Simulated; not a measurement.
# Au3In3Y3, r2SCAN: a self-consistent calculation at fixed positions

Program: an electronic-structure code (development build), plane waves with its own PAW datasets. The cell is a known structure type with other elements put in, then strained and with its atoms displaced. It was generated, and needn't be a real material.

## Input

Lengths are in Å, energies in eV and positions fractional. Keys for the starting density, mixing and convergence are left out.

```yaml
crystal:
  lattice:
    - [3.732317, 6.436147, -0.076115]
    - [-3.993733, 6.587076, -0.21983]
    - [0.074334, -0.088376, 3.946226]
  atoms:
    - { symbol: Au, position: [0.004318, 0.997496, 0.506984] }
    - { symbol: In, position: [0.269553, 0.755607, 0.027766] }
    - { symbol: In, position: [0.73923, 0.029072, 0.943401] }
    - { symbol: In, position: [0.026832, 0.248469, 0.966388] }
    - { symbol: "Y", position: [0.592266, 0.409975, 0.454946] }
    - { symbol: "Y", position: [0.45576, 0.979528, 0.544774] }
    - { symbol: "Y", position: [0.034658, 0.569303, 0.505183] }
    - { symbol: Au, position: [0.337502, 0.347679, 0.996905] }
    - { symbol: Au, position: [0.667303, 0.651877, 0.016709] }
kpoints:
  mp_grid: { grid: [3, 3, 5], shift: [0.0, 0.5, 0.5] }
magnetization:
  spin_polarized: false
scf:
  occupations: { method: gaussian, width: 0.0133 }
  lower_state_search: "off"
hamiltonian:
  pseudopotentials: { kind: paw }
  xc: r2scan
basis:
  ecutwfc: 500
```

## Result

- Free energy: -67911.4311 eV per cell, -7545.7146 eV per atom (its zero depends on the PAW datasets)
- Energy extrapolated to zero smearing: -67911.4309 eV per cell
- Valence electrons: 129
- k-points at the start of the run: 23
- Spin: not polarised

Electrons near each atom are the smooth valence density's integral over a sphere (radii in Å: Au 1.40, In 1.40, Y 1.40). The spheres may overlap, only waves up to 11 Å⁻¹ are summed, and the values aren't ionic charges.

| Atom | Electrons |
|---|---|
| Au 1 | 18.09 |
| In 2 | 11.65 |
| In 3 | 11.71 |
| In 4 | 11.62 |
| Y 5 | 8.89 |
| Y 6 | 8.88 |
| Y 7 | 8.84 |
| Au 8 | 18.11 |
| Au 9 | 18.03 |

Long-wave Fourier components of the smooth valence density, as its integral over the cell times exp(-iG·r), in electrons:

| h k l | d, Å | Re | Im |
|---|---|---|---|
| 0 1 0 | 6.752 | 2.16 | -1.72 |
| 1 0 0 | 6.528 | 1.22 | -1.51 |
| 1 1 0 | 6.503 | 7.35 | 0.07 |
| 0 0 1 | 3.941 | 21.2 | 3.18 |
| 1 -1 0 | 3.859 | 22.0 | 9.12 |
| 1 2 0 | 3.843 | 28.7 | 5.98 |
| 2 1 0 | 3.719 | 22.4 | -5.30 |
| 0 1 -1 | 3.487 | -19.4 | -8.97 |
| 1 1 -1 | 3.438 | -9.26 | 1.23 |
| 1 0 1 | 3.387 | -16.4 | 1.32 |
| 0 2 0 | 3.376 | 7.42 | 0.24 |
| 1 0 -1 | 3.361 | -13.8 | -4.27 |
| 0 1 1 | 3.326 | -11.3 | 5.09 |
| 1 1 1 | 3.307 | -13.7 | -6.07 |

This state isn't known to be the ground state.
